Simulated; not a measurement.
# CeAu3B, LDA: a self-consistent calculation at fixed positions

Program: an electronic-structure code (development build), plane waves with its own PAW datasets. The cell is a known structure type with other elements put in, then strained and with its atoms displaced. It was generated, and needn't be a real material.

## Input

Lengths are in Å, energies in eV and positions fractional. Keys for the starting density, mixing and convergence are left out.

```yaml
crystal:
  lattice:
    - [4.53137, 0.02577, 0.067463]
    - [0.02577, 4.566492, 0.004619]
    - [0.067463, 0.004619, 4.539193]
  atoms:
    - { symbol: Ce, position: [0.998426, 0.062372, 0.996245] }
    - { symbol: Au, position: [0.990707, 0.473738, 0.491159] }
    - { symbol: Au, position: [0.501106, 0.995784, 0.483483] }
    - { symbol: Au, position: [0.536437, 0.513993, 0.997357] }
    - { symbol: B, position: [0.492344, 0.52751, 0.463551] }
kpoints:
  mp_grid: { grid: [4, 4, 4], shift: [0.0, 0.0, 0.0] }
magnetization:
  spin_polarized: false
scf:
  occupations: { method: methfessel_paxton, width: 0.0358 }
  lower_state_search: "off"
hamiltonian:
  pseudopotentials: { kind: paw }
  xc: lda
basis:
  ecutwfc: 420
```

## Result

- Free energy: -45142.4431 eV per cell, -9028.4886 eV per atom (its zero depends on the PAW datasets)
- Energy extrapolated to zero smearing: -45142.4430 eV per cell
- Valence electrons: 72
- k-points at the start of the run: 36
- Spin: not polarised

Electrons near each atom are the smooth valence density's integral over a sphere (radii in Å: Ce 1.40, Au 1.40, B 1.15). The spheres may overlap, only waves up to 11 Å⁻¹ are summed, and the values aren't ionic charges.

| Atom | Electrons |
|---|---|
| Ce 1 | 9.31 |
| Au 2 | 17.98 |
| Au 3 | 17.96 |
| Au 4 | 18.00 |
| B 5 | 2.89 |

Long-wave Fourier components of the smooth valence density, as its integral over the cell times exp(-iG·r), in electrons:

| h k l | d, Å | Re | Im |
|---|---|---|---|
| 0 1 0 | 4.566 | -10.1 | -3.36 |
| 0 0 1 | 4.538 | -9.60 | -2.48 |
| 1 0 0 | 4.530 | -9.38 | 4.42 |
| 1 0 1 | 3.255 | -5.60 | 3.07 |
| 1 1 0 | 3.234 | -6.56 | -9.05 |
| 0 1 1 | 3.221 | -6.39 | 0.19 |
| 0 1 -1 | 3.216 | -6.40 | 0.92 |
| 1 -1 0 | 3.198 | -6.36 | 2.38 |
| 1 0 -1 | 3.159 | -5.60 | 1.29 |
| 1 1 1 | 2.662 | 32.5 | -0.31 |
| 1 -1 1 | 2.639 | 33.0 | -0.14 |
| 1 1 -1 | 2.606 | 32.0 | -3.44 |
| 1 -1 -1 | 2.590 | 32.1 | -3.35 |
| 0 2 0 | 2.283 | 27.6 | -0.23 |

This state isn't known to be the ground state.
